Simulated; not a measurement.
# Tm2, r2SCAN +U: a self-consistent calculation at fixed positions

Program: an electronic-structure code (development build), plane waves with its own PAW datasets. The cell is a known structure type with other elements put in, then strained and with its atoms displaced. It was generated, and needn't be a real material.

## Input

Lengths are in Å, energies in eV and positions fractional. Keys for the starting density, mixing and convergence are left out.

```yaml
crystal:
  lattice:
    - [3.41502, -0.013199, 0.024672]
    - [-1.718941, 3.087712, -0.002824]
    - [0.07951, 0.035395, 11.256779]
  atoms:
    - { symbol: Tm, position: [0.264403, 0.550119, 0.262362], spin: 2.0 }
    - { symbol: Tm, position: [0.693324, 0.345668, 0.751177], spin: 2.0 }
kpoints:
  mp_grid: { grid: [6, 6, 2], shift: [0.0, 0.5, 0.0] }
magnetization:
  spin_polarized: true
  magnetic_field: -39.55
scf:
  occupations: { method: fermi_dirac }
hamiltonian:
  pseudopotentials: { kind: paw }
  xc: r2scan
  hubbard:
    projectors: all-electron-ortho-atomic
    sites: [{ species: Tm, l: f, u_eff: 6.08 }]
basis:
  ecutwfc: 500
```

## Result

- Free energy: -25842.7012 eV per cell, -12921.3506 eV per atom (its zero depends on the PAW datasets)
- Energy extrapolated to zero smearing: -25842.6660 eV per cell
- Valence electrons: 46
- k-points at the start of the run: 36
- Spin: collinear
- Total spin moment of the cell: about -2.1 μB

Electrons near each atom are the smooth valence density's integral over a sphere (radii in Å: Tm 1.40). The spheres may overlap, only waves up to 11 Å⁻¹ are summed, and the values aren't ionic charges. The spin moments are the program's own, from other spheres that don't overlap.

| Atom | Electrons | Spin moment, μB |
|---|---|---|
| Tm 1 | 20.88 | -1.02 |
| Tm 2 | 20.88 | -1.02 |

Long-wave Fourier components of the smooth valence density, as its integral over the cell times exp(-iG·r), in electrons:

| h k l | d, Å | Re | Im |
|---|---|---|---|
| 0 0 1 | 11.256 | -1.56 | 0.07 |
| 0 0 2 | 5.628 | -40.1 | 3.42 |
| 0 0 3 | 3.752 | 3.70 | -0.47 |
| 0 1 0 | 3.081 | -24.3 | -8.24 |
| 1 -1 0 | 2.997 | -12.6 | 2.48 |
| 1 0 0 | 2.977 | -6.89 | -0.92 |
| 0 1 1 | 2.977 | 18.9 | 5.54 |
| 0 1 -1 | 2.967 | -16.7 | -6.48 |
| 1 -1 1 | 2.902 | 27.9 | -6.75 |
| 1 0 1 | 2.889 | -29.8 | -2.69 |
| 1 -1 -1 | 2.889 | -27.5 | 4.21 |
| 1 0 -1 | 2.867 | 29.8 | 5.28 |
| 0 0 4 | 2.814 | 30.5 | -5.24 |
| 0 1 2 | 2.710 | 22.0 | 5.43 |

This state isn't known to be the ground state. An open f shell has many self-consistent states, and a run often ends in a higher one.
